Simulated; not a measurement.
# Zn2Si2N8Ag4, r2SCAN: a self-consistent calculation at fixed positions

Program: an electronic-structure code (development build), plane waves with its own PAW datasets. The cell is a slab in vacuum. It was generated, and needn't be a real material.

## Input

Lengths are in Å, energies in eV and positions fractional. Keys for the starting density, mixing and convergence are left out.

```yaml
crystal:
  lattice:
    - [5.556868, 0.0, 0.0]
    - [-0.010272, 5.599435, 0.0]
    - [0.0, 0.0, 15.55809]
  atoms:
    - { symbol: Zn, position: [0.157491, 0.043269, 0.401934] }
    - { symbol: Zn, position: [0.807536, 0.518751, 0.161202] }
    - { symbol: Si, position: [0.694164, 0.014387, 0.056656] }
    - { symbol: Si, position: [0.266251, 0.558021, 0.290205] }
    - { symbol: "N", position: [0.602178, 0.447998, 0.260241] }
    - { symbol: "N", position: [0.438195, 0.911395, 0.041984] }
    - { symbol: Ag, position: [0.199414, 0.027854, 0.171823] }
    - { symbol: Ag, position: [0.789412, 0.522615, 0.401599] }
    - { symbol: "N", position: [0.689338, 0.297402, 0.081602] }
    - { symbol: "N", position: [0.266731, 0.829265, 0.318784] }
    - { symbol: Ag, position: [0.681399, 0.026736, 0.283359] }
    - { symbol: Ag, position: [0.285855, 0.542031, 0.052029] }
    - { symbol: "N", position: [0.154314, 0.412852, 0.377821] }
    - { symbol: "N", position: [0.768148, 0.917497, 0.156656] }
    - { symbol: "N", position: [0.146452, 0.481421, 0.205615] }
    - { symbol: "N", position: [0.842941, 0.995775, 0.431168] }
kpoints:
  mp_grid: { grid: [3, 3, 1], shift: [0.0, 0.5, 0.0] }
magnetization:
  spin_polarized: false
scf:
  occupations: { method: fermi_dirac }
  lower_state_search: "off"
hamiltonian:
  pseudopotentials: { kind: paw }
  xc: r2scan
basis:
  ecutwfc: 500
```

## Result

- Free energy: -41404.3768 eV per cell, -2587.7735 eV per atom (its zero depends on the PAW datasets)
- Energy extrapolated to zero smearing: -41404.1330 eV per cell
- Valence electrons: 148
- k-points at the start of the run: 5
- Spin: not polarised

Electrons near each atom are the smooth valence density's integral over a sphere (radii in Å: Zn 1.40, Si 1.40, N 1.02, Ag 1.40). The spheres may overlap, only waves up to 11 Å⁻¹ are summed, and the values aren't ionic charges.

| Atom | Electrons |
|---|---|
| Zn 1 | 11.87 |
| Zn 2 | 11.82 |
| Si 3 | 5.89 |
| Si 4 | 6.42 |
| N 5 | 4.58 |
| N 6 | 4.88 |
| Ag 7 | 17.78 |
| Ag 8 | 17.82 |
| N 9 | 4.88 |
| N 10 | 4.98 |
| Ag 11 | 17.90 |
| Ag 12 | 17.81 |
| N 13 | 4.79 |
| N 14 | 4.80 |
| N 15 | 4.97 |
| N 16 | 4.47 |

Long-wave Fourier components of the smooth valence density, as its integral over the cell times exp(-iG·r), in electrons:

| h k l | d, Å | Re | Im |
|---|---|---|---|
| 0 0 1 | 15.558 | 9.35 | -101 |
| 0 0 2 | 7.779 | -11.6 | -2.43 |
| 0 1 0 | 5.599 | 0.61 | 0.21 |
| 1 0 0 | 5.557 | 5.20 | 1.64 |
| 0 1 1 | 5.269 | -8.59 | -3.87 |
| 0 1 -1 | 5.269 | -4.92 | 10.9 |
| 1 0 1 | 5.233 | -8.64 | -23.8 |
| 1 0 -1 | 5.233 | -20.5 | -14.2 |
| 0 0 3 | 5.186 | 4.94 | -33.3 |
| 0 1 2 | 4.545 | -17.7 | 6.29 |
| 0 1 -2 | 4.545 | -19.7 | 1.62 |
| 1 0 2 | 4.522 | -14.5 | -4.56 |
| 1 0 -2 | 4.522 | 14.7 | -17.3 |
| 1 -1 0 | 3.948 | -6.35 | -5.44 |

This state isn't known to be the ground state.
